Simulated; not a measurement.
# Sb2Te4B, r2SCAN: a self-consistent calculation at fixed positions

Program: an electronic-structure code (development build), plane waves with its own PAW datasets. The cell is a known structure type with other elements put in, then strained and with its atoms displaced. It was generated, and needn't be a real material.

## Input

Lengths are in Å, energies in eV and positions fractional. Keys for the starting density, mixing and convergence are left out.

```yaml
crystal:
  lattice:
    - [4.05736, -0.129286, 0.048106]
    - [-2.140645, 3.682577, -0.07636]
    - [-1.910857, 1.075832, 13.042362]
  atoms:
    - { symbol: Sb, position: [0.383441, 0.555814, 0.267505] }
    - { symbol: Sb, position: [0.410494, 0.299782, 0.692011] }
    - { symbol: Te, position: [0.063023, 0.839672, 0.424598] }
    - { symbol: Te, position: [0.792706, 0.084013, 0.548887] }
    - { symbol: B, position: [0.016457, 0.973877, 0.005136] }
    - { symbol: Te, position: [0.307244, 0.664805, 0.840741] }
    - { symbol: Te, position: [0.68027, 0.24904, 0.126268] }
kpoints:
  mp_grid: { grid: [5, 5, 2], shift: [0.5, 0.5, 0.0] }
magnetization:
  spin_polarized: false
scf:
  occupations: { method: fermi_dirac }
  lower_state_search: "off"
hamiltonian:
  pseudopotentials: { kind: paw }
  xc: r2scan
basis:
  ecutwfc: 500
```

## Result

- Free energy: -41129.0262 eV per cell, -5875.5752 eV per atom (its zero depends on the PAW datasets)
- Energy extrapolated to zero smearing: -41128.9774 eV per cell
- Valence electrons: 97
- k-points at the start of the run: 26
- Spin: not polarised

Electrons near each atom are the smooth valence density's integral over a sphere (radii in Å: Sb 1.40, Te 1.40, B 1.15). The spheres may overlap, only waves up to 11 Å⁻¹ are summed, and the values aren't ionic charges.

| Atom | Electrons |
|---|---|
| Sb 1 | 12.99 |
| Sb 2 | 13.04 |
| Te 3 | 14.18 |
| Te 4 | 14.25 |
| B 5 | 1.99 |
| Te 6 | 13.99 |
| Te 7 | 14.03 |

Long-wave Fourier components of the smooth valence density, as its integral over the cell times exp(-iG·r), in electrons:

| h k l | d, Å | Re | Im |
|---|---|---|---|
| 0 0 1 | 13.077 | -13.1 | -1.32 |
| 0 0 2 | 6.539 | -6.52 | -3.91 |
| 0 0 3 | 4.359 | -14.1 | -3.64 |
| 0 1 0 | 3.606 | -1.45 | -3.68 |
| 1 -1 -1 | 3.604 | -7.81 | -0.27 |
| 1 -1 0 | 3.592 | -3.52 | 5.70 |
| 0 1 1 | 3.534 | -10.3 | -0.19 |
| 1 0 0 | 3.431 | -9.76 | -6.07 |
| 0 1 -1 | 3.420 | -15.4 | -4.01 |
| 1 0 -1 | 3.388 | -19.2 | 1.82 |
| 1 -1 -2 | 3.368 | -3.22 | -7.50 |
| 1 -1 1 | 3.339 | -13.9 | 3.76 |
| 0 0 4 | 3.269 | -5.52 | -2.11 |
| 1 0 1 | 3.254 | -2.65 | -5.94 |

This state isn't known to be the ground state.
